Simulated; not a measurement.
# Pd2LaAl3, a composed functional: a self-consistent calculation at fixed positions

Program: an electronic-structure code (development build), plane waves with its own PAW datasets. The cell is strained, with displaced atoms. It was generated, and needn't be a real material.

## Input

Lengths are in Å, energies in eV and positions fractional. Keys for the starting density, mixing and convergence are left out.

```yaml
crystal:
  lattice:
    - [5.573908, 0.025563, 0.065766]
    - [-2.764816, 4.824535, -0.023754]
    - [0.050466, 0.008089, 4.325261]
  atoms:
    - { symbol: Pd, position: [0.319742, 0.67333, 0.015922] }
    - { symbol: Pd, position: [0.673952, 0.328187, 0.010903] }
    - { symbol: La, position: [0.999192, 0.006026, 0.991737] }
    - { symbol: Al, position: [0.489799, 0.996686, 0.49195] }
    - { symbol: Al, position: [0.510364, 0.516238, 0.514006] }
    - { symbol: Al, position: [0.014568, 0.516365, 0.508292] }
kpoints:
  mp_grid: { grid: [2, 2, 3], shift: [0, 0, 0] }
magnetization:
  spin_polarized: false
scf:
  occupations: { method: fermi_dirac }
hamiltonian:
  pseudopotentials: { kind: paw }
  xc:
    exchange: pbe
    correlation: pbe
    exx: { coeff: 0.393, omega: 0.251 }
basis:
  ecutwfc: 420
```

## Result

The hybrid ran on the mesh above. Its free energy and density were then corrected to a 4×4×4 mesh, by adding the change that a PBE run showed between the two meshes.

- Free energy: -21830.7882 eV per cell, -3638.4647 eV per atom (its zero depends on the PAW datasets)
- Valence electrons: 56
- k-points at the start of the run: 8
- Spin: not polarised

Electrons near each atom are the smooth valence density's integral over a sphere (radii in Å: Pd 1.40, La 1.40, Al 1.40). The spheres may overlap, only waves up to 11 Å⁻¹ are summed, and the values aren't ionic charges.

| Atom | Electrons |
|---|---|
| Pd 1 | 17.49 |
| Pd 2 | 17.43 |
| La 3 | 8.10 |
| Al 4 | 2.15 |
| Al 5 | 2.08 |
| Al 6 | 2.16 |

Long-wave Fourier components of the smooth valence density, as the integral over the cell of the density times exp(-iG·r), in electrons:

| h k l | d, Å | Re | Im |
|---|---|---|---|
| 1 0 0 | 4.848 | -7.93 | -0.38 |
| 0 1 0 | 4.837 | -8.70 | 0.18 |
| 1 -1 0 | 4.810 | -12.3 | -0.17 |
| 0 0 1 | 4.324 | 31.3 | -2.00 |
| 1 0 1 | 3.263 | -6.20 | 1.08 |
| 1 -1 1 | 3.246 | -9.12 | 1.35 |
| 0 1 1 | 3.230 | -6.13 | 0.75 |
| 0 1 -1 | 3.218 | -6.82 | -1.39 |
| 1 0 -1 | 3.192 | -5.48 | -1.24 |
| 1 -1 -1 | 3.187 | -9.66 | -1.70 |
| 1 1 0 | 2.802 | 25.2 | 0.22 |
| 2 -1 0 | 2.786 | 24.7 | 1.21 |
| 1 -2 0 | 2.780 | 24.7 | 0.90 |
| 2 0 0 | 2.424 | -8.93 | -0.46 |

This state isn't known to be the ground state.
